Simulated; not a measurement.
# MoBa2O6Dy, r2SCAN: a self-consistent calculation at fixed positions

Program: an electronic-structure code (development build), plane waves with its own PAW datasets. The cell is a known structure type with other elements put in, at an estimated volume. It was generated, and needn't be a real material.

## Input

Lengths are in Å, energies in eV and positions fractional. Keys for the starting density, mixing and convergence are left out.

```yaml
crystal:
  lattice:
    - [0.0, 4.074496, 4.074496]
    - [4.074496, 0.0, 4.074496]
    - [4.074496, 4.074496, 0.0]
  atoms:
    - { symbol: Mo, position: [0.0, 0.0, 0.0] }
    - { symbol: Ba, position: [0.25, 0.25, 0.25] }
    - { symbol: Ba, position: [0.75, 0.75, 0.75] }
    - { symbol: O, position: [0.765, 0.235, 0.235] }
    - { symbol: O, position: [0.235, 0.765, 0.235] }
    - { symbol: O, position: [0.235, 0.765, 0.765] }
    - { symbol: O, position: [0.765, 0.235, 0.765] }
    - { symbol: O, position: [0.235, 0.235, 0.765] }
    - { symbol: O, position: [0.765, 0.765, 0.235] }
    - { symbol: Dy, position: [0.5, 0.5, 0.5] }
kpoints:
  mp_grid: { grid: [4, 4, 4], shift: [0.0, 0.0, 0.0] }
magnetization:
  spin_polarized: false
scf:
  occupations: { method: fermi_dirac, width: 0.069 }
  lower_state_search: standard
hamiltonian:
  pseudopotentials: { kind: paw }
  xc: r2scan
basis:
  ecutwfc: 500
```

## Result

- Free energy: -30935.3258 eV per cell, -3093.5326 eV per atom (its zero depends on the PAW datasets)
- Energy extrapolated to zero smearing: -30935.2296 eV per cell
- Valence electrons: 90
- k-points at the start of the run: 36 (the crystal's symmetry wasn't imposed)
- Spin: not polarised

Electrons near each atom are the smooth valence density's integral over a sphere (radii in Å: Mo 1.40, Ba 1.40, O 0.95, Dy 1.40). The spheres may overlap, only waves up to 11 Å⁻¹ are summed, and the values aren't ionic charges.

| Atom | Electrons |
|---|---|
| Mo 1 | 13.89 |
| Ba 2 | 7.41 |
| Ba 3 | 7.41 |
| O 4 | 5.81 |
| O 5 | 5.81 |
| O 6 | 5.81 |
| O 7 | 5.81 |
| O 8 | 5.81 |
| O 9 | 5.81 |
| Dy 10 | 18.41 |

Long-wave Fourier components of the smooth valence density, as its integral over the cell times exp(-iG·r), in electrons:

| h k l | d, Å | Re | Im |
|---|---|---|---|
| 0 0 1 | 4.705 | -2.53 | 0.00 |
| 0 1 0 | 4.705 | -2.54 | 0.00 |
| 1 0 0 | 4.705 | -2.53 | 0.00 |
| 1 1 1 | 4.705 | -2.53 | 0.00 |
| 0 1 1 | 4.074 | 24.8 | 0.00 |
| 1 0 1 | 4.074 | 24.8 | 0.00 |
| 1 1 0 | 4.074 | 24.8 | 0.00 |
| 0 1 -1 | 2.881 | 17.2 | 0.00 |
| 1 0 -1 | 2.881 | 17.2 | 0.00 |
| 1 1 2 | 2.881 | 17.2 | 0.00 |
| 1 2 1 | 2.881 | 17.2 | 0.00 |
| 1 -1 0 | 2.881 | 17.2 | 0.00 |
| 2 1 1 | 2.881 | 17.2 | 0.00 |
| 0 1 2 | 2.457 | -5.50 | 0.00 |

This state isn't known to be the ground state.
